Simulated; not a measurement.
# W4Y2Cu2O16, LDA: a self-consistent calculation at fixed positions

Program: an electronic-structure code (development build), plane waves with its own PAW datasets. The cell is disordered. It was generated, and needn't be a real material.

## Input

Lengths are in Å, energies in eV and positions fractional. Keys for the starting density, mixing and convergence are left out.

```yaml
crystal:
  lattice:
    - [7.553434, 1.071201, -0.879148]
    - [-0.273708, 6.556134, -0.286624]
    - [0.313361, 0.050745, 6.440479]
  atoms:
    - { symbol: W, position: [0.042216, 0.598779, 0.979866] }
    - { symbol: W, position: [0.305173, 0.555555, 0.569657] }
    - { symbol: W, position: [0.041299, 0.931209, 0.65995] }
    - { symbol: W, position: [0.350338, 0.089376, 0.462916] }
    - { symbol: "Y", position: [0.015882, 0.135838, 0.125786] }
    - { symbol: "Y", position: [0.438072, 0.993633, 0.94402] }
    - { symbol: Cu, position: [0.773917, 0.818371, 0.221269] }
    - { symbol: Cu, position: [0.490517, 0.620989, 0.209315] }
    - { symbol: O, position: [0.234448, 0.815131, 0.24471] }
    - { symbol: O, position: [0.73584, 0.880828, 0.719118] }
    - { symbol: O, position: [0.088279, 0.286445, 0.760499] }
    - { symbol: O, position: [0.433559, 0.30477, 0.202866] }
    - { symbol: O, position: [0.76102, 0.496912, 0.092071] }
    - { symbol: O, position: [0.782458, 0.418394, 0.375757] }
    - { symbol: O, position: [0.6132, 0.117905, 0.28246] }
    - { symbol: O, position: [0.90692, 0.479642, 0.626884] }
    - { symbol: O, position: [0.349243, 0.466702, 0.935763] }
    - { symbol: O, position: [0.54702, 0.77495, 0.588674] }
    - { symbol: O, position: [0.579397, 0.32319, 0.815783] }
    - { symbol: O, position: [0.743416, 0.298331, 0.623773] }
    - { symbol: O, position: [0.676942, 0.250059, 0.067464] }
    - { symbol: O, position: [0.047395, 0.713832, 0.344828] }
    - { symbol: O, position: [0.074133, 0.33028, 0.483939] }
    - { symbol: O, position: [0.755085, 0.040467, 0.500426] }
kpoints:
  mp_grid: { grid: [3, 3, 3], shift: [0.5, 0.5, 0.5] }
magnetization:
  spin_polarized: false
scf:
  occupations: { method: fermi_dirac }
  lower_state_search: "off"
hamiltonian:
  pseudopotentials: { kind: paw }
  xc: lda
basis:
  ecutwfc: 420
```

## Result

- Free energy: -69947.0239 eV per cell, -2914.4593 eV per atom (its zero depends on the PAW datasets)
- Energy extrapolated to zero smearing: -69946.7137 eV per cell
- Valence electrons: 212
- k-points at the start of the run: 14
- Spin: not polarised

Electrons near each atom are the smooth valence density's integral over a sphere (radii in Å: W 1.40, Y 1.40, Cu 1.40, O 0.95). The spheres may overlap, only waves up to 11 Å⁻¹ are summed, and the values aren't ionic charges.

| Atom | Electrons |
|---|---|
| W 1 | 11.76 |
| W 2 | 11.73 |
| W 3 | 11.87 |
| W 4 | 11.89 |
| Y 5 | 8.70 |
| Y 6 | 8.65 |
| Cu 7 | 18.33 |
| Cu 8 | 18.29 |
| O 9 | 5.42 |
| O 10 | 5.32 |
| O 11 | 5.38 |
| O 12 | 5.41 |
| O 13 | 5.35 |
| O 14 | 5.27 |
| O 15 | 5.42 |
| O 16 | 5.28 |
| O 17 | 5.36 |
| O 18 | 5.35 |
| O 19 | 5.28 |
| O 20 | 5.24 |
| O 21 | 5.37 |
| O 22 | 5.42 |
| O 23 | 5.39 |
| O 24 | 5.36 |

Long-wave Fourier components of the smooth valence density, as the integral over the cell of the density times exp(-iG·r), in electrons:

| h k l | d, Å | Re | Im |
|---|---|---|---|
| 1 0 0 | 7.624 | -6.43 | 9.00 |
| 0 1 0 | 6.530 | -6.72 | 10.2 |
| 0 0 1 | 6.431 | -8.26 | -25.6 |
| 1 1 0 | 5.227 | 2.02 | 9.42 |
| 1 0 -1 | 5.073 | -19.3 | -12.2 |
| 1 0 1 | 4.772 | 9.06 | 23.5 |
| 1 -1 0 | 4.729 | 4.69 | 5.40 |
| 0 1 -1 | 4.655 | -29.6 | 0.78 |
| 0 1 1 | 4.512 | 7.79 | 4.73 |
| 1 1 -1 | 4.197 | 2.93 | 5.64 |
| 1 1 1 | 3.929 | -1.66 | 2.74 |
| 1 -1 -1 | 3.839 | 3.81 | 7.05 |
| 2 0 0 | 3.812 | 5.95 | 1.92 |
| 1 -1 1 | 3.781 | 1.41 | -21.0 |

This state isn't known to be the ground state.
